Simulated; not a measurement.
# Ta2V2O8, PBE: a self-consistent calculation at fixed positions

Program: an electronic-structure code (development build), plane waves with its own PAW datasets. The cell is disordered. It was generated, and needn't be a real material.

## Input

Lengths are in Å, energies in eV and positions fractional. Keys for the starting density, mixing and convergence are left out.

```yaml
crystal:
  lattice:
    - [4.754378, 0.662881, 1.007274]
    - [0.029646, 6.090175, -0.556976]
    - [0.356841, -0.495724, 4.242906]
  atoms:
    - { symbol: Ta, position: [0.053724, 0.880626, 0.334738] }
    - { symbol: Ta, position: [0.496355, 0.272282, 0.321816] }
    - { symbol: V, position: [0.692239, 0.597088, 0.714296] }
    - { symbol: V, position: [0.193546, 0.137241, 0.870239] }
    - { symbol: O, position: [0.886169, 0.436343, 0.178149] }
    - { symbol: O, position: [0.690235, 0.929203, 0.980983] }
    - { symbol: O, position: [0.127735, 0.561411, 0.851994] }
    - { symbol: O, position: [0.267023, 0.768459, 0.730056] }
    - { symbol: O, position: [0.323996, 0.534556, 0.093913] }
    - { symbol: O, position: [0.570473, 0.906338, 0.468358] }
    - { symbol: O, position: [0.705266, 0.121376, 0.767172] }
    - { symbol: O, position: [0.98934, 0.275947, 0.545349] }
kpoints:
  mp_grid: { grid: [4, 3, 5], shift: [0.5, 0.5, 0.0] }
magnetization:
  spin_polarized: false
scf:
  occupations: { method: fermi_dirac, width: 0.0133 }
  lower_state_search: "off"
hamiltonian:
  pseudopotentials: { kind: paw }
  xc: pbe
total_charge: 1
basis:
  ecutwfc: 420
```

## Result

- Free energy: -30225.6886 eV per cell, -2518.8074 eV per atom (its zero depends on the PAW datasets)
- Energy extrapolated to zero smearing: -30225.6859 eV per cell
- Valence electrons: 99
- k-points at the start of the run: 30
- Spin: not polarised

Electrons near each atom are the smooth valence density's integral over a sphere (radii in Å: Ta 1.40, V 1.40, O 0.95). The spheres may overlap, only waves up to 11 Å⁻¹ are summed, and the values aren't ionic charges.

| Atom | Electrons |
|---|---|
| Ta 1 | 10.85 |
| Ta 2 | 10.94 |
| V 3 | 12.01 |
| V 4 | 12.22 |
| O 5 | 5.55 |
| O 6 | 5.56 |
| O 7 | 5.53 |
| O 8 | 5.58 |
| O 9 | 5.63 |
| O 10 | 5.55 |
| O 11 | 5.59 |
| O 12 | 5.56 |

Long-wave Fourier components of the smooth valence density, as its integral over the cell times exp(-iG·r), in electrons:

| h k l | d, Å | Re | Im |
|---|---|---|---|
| 0 1 0 | 5.881 | 2.03 | -2.66 |
| 1 0 0 | 4.642 | 1.19 | -1.00 |
| 1 1 0 | 4.027 | -1.38 | -1.57 |
| 0 0 1 | 4.000 | 0.90 | 9.23 |
| 0 1 -1 | 3.771 | 1.23 | -0.90 |
| 1 0 1 | 3.618 | 0.88 | -6.93 |
| 1 -1 0 | 3.353 | 1.17 | -1.45 |
| 1 -1 1 | 3.196 | -5.69 | 6.76 |
| 0 1 1 | 2.982 | -7.21 | -0.99 |
| 1 1 1 | 2.978 | 10.0 | -0.62 |
| 0 2 0 | 2.941 | 2.18 | -3.91 |
| 1 2 0 | 2.724 | -2.77 | 9.36 |
| 1 1 -1 | 2.716 | -16.1 | 8.86 |
| 0 2 -1 | 2.712 | -13.8 | -10.3 |

This state isn't known to be the ground state.
